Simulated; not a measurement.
# AuTi, HSE06: a self-consistent calculation at fixed positions

Program: an electronic-structure code (development build), plane waves with its own PAW datasets. The cell is strained, with displaced atoms. It was generated, and needn't be a real material.

## Input

Lengths are in Å, energies in eV and positions fractional. Keys for the starting density, mixing and convergence are left out.

```yaml
crystal:
  lattice:
    - [3.183385, 0.01531, 0.007916]
    - [0.01531, 3.210217, 0.005565]
    - [0.007916, 0.005565, 3.224495]
  atoms:
    - { symbol: Au, position: [0.025154, 0.007681, 0.002211] }
    - { symbol: Ti, position: [0.46875, 0.490851, 0.449951], spin: 1.0 }
kpoints:
  mp_grid: { grid: [6, 6, 6], shift: [0, 0, 0] }
magnetization:
  spin_polarized: true
scf:
  occupations: { method: fermi_dirac }
hamiltonian:
  pseudopotentials: { kind: paw }
  xc: hse06
basis:
  ecutwfc: 420
```

## Result

- Free energy: -15651.7626 eV per cell, -7825.8813 eV per atom (its zero depends on the PAW datasets)
- Energy extrapolated to zero smearing: -15651.7400 eV per cell
- Valence electrons: 31
- k-points at the start of the run: 112
- Spin: collinear
- Total spin moment of the cell: about 1.3 μB

Electrons near each atom are the smooth valence density's integral over a sphere (radii in Å: Au 1.40, Ti 1.40). The spheres may overlap, only waves up to 11 Å⁻¹ are summed, and the values aren't ionic charges. The spin moments are the program's own, from other spheres that don't overlap.

| Atom | Electrons | Spin moment, μB |
|---|---|---|
| Au 1 | 18.14 | 0.10 |
| Ti 2 | 10.91 | 0.88 |

Long-wave Fourier components of the smooth valence density, as its integral over the cell times exp(-iG·r), in electrons:

| h k l | d, Å | Re | Im |
|---|---|---|---|
| 0 0 1 | 3.224 | 5.19 | -2.58 |
| 0 1 0 | 3.210 | 4.79 | -1.05 |
| 1 0 0 | 3.183 | 4.75 | -3.46 |
| 0 1 1 | 2.279 | 13.7 | 1.49 |
| 1 1 0 | 2.271 | 13.7 | -0.36 |
| 0 1 -1 | 2.271 | 13.9 | -1.70 |
| 1 0 1 | 2.271 | 13.2 | 1.24 |
| 1 0 -1 | 2.260 | 13.8 | -1.87 |
| 1 -1 0 | 2.250 | 13.8 | -0.17 |
| 1 1 1 | 1.862 | 2.29 | -3.68 |
| 1 1 -1 | 1.852 | 1.66 | -0.90 |
| 1 -1 1 | 1.846 | 2.10 | -2.62 |
| 1 -1 -1 | 1.844 | 1.77 | 0.17 |
| 0 0 2 | 1.612 | 7.38 | 1.93 |

This state isn't known to be the ground state.
